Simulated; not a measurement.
# Ge8Li4Ca4Rb4Ga4H8, a composed functional: a self-consistent calculation at fixed positions

Program: an electronic-structure code (development build), plane waves with its own PAW datasets. The cell is a stack of two films. It was generated, and needn't be a real material.

## Input

Lengths are in Å, energies in eV and positions fractional. Keys for the starting density, mixing and convergence are left out.

```yaml
crystal:
  lattice:
    - [8.184806, -0.048382, -0.055231]
    - [0.059828, -9.917565, -0.104507]
    - [-0.059425, 0.09093, 8.705577]
  atoms:
    - { symbol: Ge, position: [0.762379, 0.832106, 0.105958] }
    - { symbol: Ge, position: [0.821674, 0.34047, 0.429015] }
    - { symbol: Ge, position: [0.165389, 0.004045, 0.339585] }
    - { symbol: Ge, position: [0.379461, 0.475007, 0.179988] }
    - { symbol: Li, position: [0.033543, 0.782129, 0.259909] }
    - { symbol: Li, position: [0.547713, 0.29211, 0.28194] }
    - { symbol: Li, position: [0.64487, 0.049891, 0.023825] }
    - { symbol: Li, position: [0.151583, 0.547768, 0.045704] }
    - { symbol: Ge, position: [0.206839, 0.608387, 0.360748] }
    - { symbol: Ge, position: [0.328792, 0.094239, 0.153397] }
    - { symbol: Ge, position: [0.805906, 0.225076, 0.134058] }
    - { symbol: Ge, position: [0.78526, 0.736109, 0.413329] }
    - { symbol: Ca, position: [0.146065, 0.300536, 0.340215] }
    - { symbol: Ca, position: [0.430907, 0.810639, 0.204465] }
    - { symbol: Ca, position: [0.722564, 0.534062, 0.093145] }
    - { symbol: Ca, position: [0.825023, 0.036787, 0.451407] }
    - { symbol: Rb, position: [0.66923, 0.781178, 0.634654] }
    - { symbol: Rb, position: [0.410134, 0.267043, 0.829867] }
    - { symbol: Rb, position: [0.171836, 0.931613, 0.612619] }
    - { symbol: Rb, position: [0.898058, 0.425727, 0.820306] }
    - { symbol: Ga, position: [0.714128, 0.115004, 0.627604] }
    - { symbol: Ga, position: [0.354701, 0.62025, 0.843861] }
    - { symbol: Ga, position: [0.249317, 0.544346, 0.612581] }
    - { symbol: Ga, position: [0.848807, 0.050092, 0.8171] }
    - { symbol: H, position: [0.49185, 0.065131, 0.635562] }
    - { symbol: H, position: [0.573595, 0.575785, 0.820645] }
    - { symbol: H, position: [0.99514, 0.601664, 0.59476] }
    - { symbol: H, position: [0.057922, 0.103785, 0.779766] }
    - { symbol: H, position: [0.391083, 0.802357, 0.825249] }
    - { symbol: H, position: [0.696009, 0.28688, 0.605845] }
    - { symbol: H, position: [0.90728, 0.86047, 0.829082] }
    - { symbol: H, position: [0.201548, 0.386373, 0.588184] }
kpoints:
  mp_grid: { grid: [3, 2, 2], shift: [0.0, 0.5, 0.0] }
magnetization:
  spin_polarized: false
scf:
  occupations: { method: fermi_dirac, width: 0.0185 }
  lower_state_search: "off"
hamiltonian:
  pseudopotentials: { kind: paw }
  xc: { exchange: r2scan, correlation: pbe }
basis:
  ecutwfc: 500
```

## Result

- Free energy: -70910.3026 eV per cell, -2215.9470 eV per atom (its zero depends on the PAW datasets)
- Energy extrapolated to zero smearing: -70910.2984 eV per cell
- Valence electrons: 260
- k-points at the start of the run: 6
- Spin: not polarised

Electrons near each atom are the smooth valence density's integral over a sphere (radii in Å: Ge 1.40, Li 1.40, Ca 1.40, Rb 1.40, Ga 1.40, H 0.66). The spheres may overlap, only waves up to 11 Å⁻¹ are summed, and the values aren't ionic charges.

| Atom | Electrons |
|---|---|
| Ge 1 | 12.76 |
| Ge 2 | 12.79 |
| Ge 3 | 13.13 |
| Ge 4 | 12.98 |
| Li 5 | 2.97 |
| Li 6 | 2.80 |
| Li 7 | 2.91 |
| Li 8 | 2.75 |
| Ge 9 | 13.08 |
| Ge 10 | 12.92 |
| Ge 11 | 12.74 |
| Ge 12 | 13.07 |
| Ca 13 | 8.46 |
| Ca 14 | 8.41 |
| Ca 15 | 8.39 |
| Ca 16 | 9.06 |
| Rb 17 | 7.74 |
| Rb 18 | 7.48 |
| Rb 19 | 7.60 |
| Rb 20 | 7.50 |
| Ga 21 | 13.04 |
| Ga 22 | 12.08 |
| Ga 23 | 12.29 |
| Ga 24 | 12.30 |
| H 25 | 0.60 |
| H 26 | 0.63 |
| H 27 | 0.55 |
| H 28 | 0.63 |
| H 29 | 0.61 |
| H 30 | 0.64 |
| H 31 | 0.58 |
| H 32 | 0.69 |

Long-wave Fourier components of the smooth valence density, as its integral over the cell times exp(-iG·r), in electrons:

| h k l | d, Å | Re | Im |
|---|---|---|---|
| 0 1 0 | 9.915 | 2.65 | -1.68 |
| 0 0 1 | 8.704 | -16.9 | -36.6 |
| 1 0 0 | 8.184 | 5.09 | 12.0 |
| 0 1 -1 | 6.610 | -4.76 | -5.79 |
| 0 1 1 | 6.474 | -3.63 | -3.99 |
| 1 1 0 | 6.348 | 24.6 | 20.5 |
| 1 -1 0 | 6.276 | 0.58 | 39.9 |
| 1 0 -1 | 6.002 | -14.3 | 5.53 |
| 1 0 1 | 5.923 | -39.1 | 0.98 |
| 1 1 -1 | 5.188 | 17.1 | -20.3 |
| 1 -1 1 | 5.098 | -10.9 | -15.9 |
| 1 -1 -1 | 5.083 | 32.2 | 6.83 |
| 1 1 1 | 5.072 | -25.8 | 7.99 |
| 0 2 0 | 4.958 | 14.2 | -23.0 |

This state isn't known to be the ground state.
